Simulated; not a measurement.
# Sc12Sb6, PBE: a self-consistent calculation at fixed positions

Program: an electronic-structure code (development build), plane waves with its own PAW datasets. The cell is a slab in vacuum. It was generated, and needn't be a real material.

## Input

Lengths are in Å, energies in eV and positions fractional. Keys for the starting density, mixing and convergence are left out.

```yaml
crystal:
  lattice:
    - [4.197109, 0.0, 0.0]
    - [0.071082, 7.949678, 0.0]
    - [0.0, 0.0, 23.61529]
  atoms:
    - { symbol: Sc, position: [0.245368, 0.00857, 0.045487] }
    - { symbol: Sc, position: [0.232255, 0.009247, 0.226609] }
    - { symbol: Sc, position: [0.24079, 0.025555, 0.399979] }
    - { symbol: Sc, position: [0.735119, 0.997709, 0.13673] }
    - { symbol: Sc, position: [0.73915, 0.022322, 0.310239] }
    - { symbol: Sc, position: [0.714289, 0.024009, 0.488022] }
    - { symbol: Sc, position: [0.23892, 0.345505, 0.133329] }
    - { symbol: Sc, position: [0.236114, 0.364206, 0.311637] }
    - { symbol: Sc, position: [0.215427, 0.379656, 0.491274] }
    - { symbol: Sc, position: [0.752396, 0.657237, 0.047894] }
    - { symbol: Sc, position: [0.728075, 0.666805, 0.222547] }
    - { symbol: Sc, position: [0.725514, 0.681754, 0.400975] }
    - { symbol: Sb, position: [0.239952, 0.713222, 0.133317] }
    - { symbol: Sb, position: [0.252752, 0.727833, 0.310815] }
    - { symbol: Sb, position: [0.227541, 0.752921, 0.487081] }
    - { symbol: Sb, position: [0.745907, 0.28783, 0.047733] }
    - { symbol: Sb, position: [0.719026, 0.293927, 0.224049] }
    - { symbol: Sb, position: [0.737795, 0.303399, 0.400161] }
kpoints:
  mp_grid: { grid: [4, 3, 1], shift: [0.5, 0.0, 0.0] }
magnetization:
  spin_polarized: false
scf:
  occupations: { method: fermi_dirac }
  lower_state_search: "off"
hamiltonian:
  pseudopotentials: { kind: paw }
  xc: pbe
basis:
  ecutwfc: 420
```

## Result

- Free energy: -64545.9073 eV per cell, -3585.8837 eV per atom (its zero depends on the PAW datasets)
- Energy extrapolated to zero smearing: -64545.5850 eV per cell
- Valence electrons: 222
- k-points at the start of the run: 6
- Spin: not polarised

Electrons near each atom are the smooth valence density's integral over a sphere (radii in Å: Sc 1.40, Sb 1.40). The spheres may overlap, only waves up to 11 Å⁻¹ are summed, and the values aren't ionic charges.

| Atom | Electrons |
|---|---|
| Sc 1 | 9.41 |
| Sc 2 | 9.62 |
| Sc 3 | 9.61 |
| Sc 4 | 9.58 |
| Sc 5 | 9.63 |
| Sc 6 | 9.45 |
| Sc 7 | 9.48 |
| Sc 8 | 9.48 |
| Sc 9 | 9.32 |
| Sc 10 | 9.38 |
| Sc 11 | 9.48 |
| Sc 12 | 9.46 |
| Sb 13 | 13.30 |
| Sb 14 | 13.31 |
| Sb 15 | 13.25 |
| Sb 16 | 13.24 |
| Sb 17 | 13.31 |
| Sb 18 | 13.29 |

Long-wave Fourier components of the smooth valence density, as the integral over the cell of the density times exp(-iG·r), in electrons:

| h k l | d, Å | Re | Im |
|---|---|---|---|
| 0 0 1 | 23.615 | -14.6 | -132 |
| 0 0 2 | 11.808 | 12.2 | -2.90 |
| 0 1 0 | 7.950 | 9.30 | -0.86 |
| 0 0 3 | 7.872 | -14.0 | -41.1 |
| 0 1 1 | 7.534 | -3.51 | -10.3 |
| 0 1 -1 | 7.534 | -1.32 | -0.37 |
| 0 1 2 | 6.594 | 2.71 | 1.08 |
| 0 1 -2 | 6.594 | -0.24 | -1.12 |
| 0 0 4 | 5.904 | 12.3 | -6.65 |
| 0 1 3 | 5.593 | -3.10 | -8.74 |
| 0 1 -3 | 5.593 | 0.61 | -7.07 |
| 0 1 4 | 4.740 | 4.66 | -0.86 |
| 0 1 -4 | 4.740 | 1.08 | -2.31 |
| 0 0 5 | 4.723 | -15.8 | -24.4 |

This state isn't known to be the ground state.
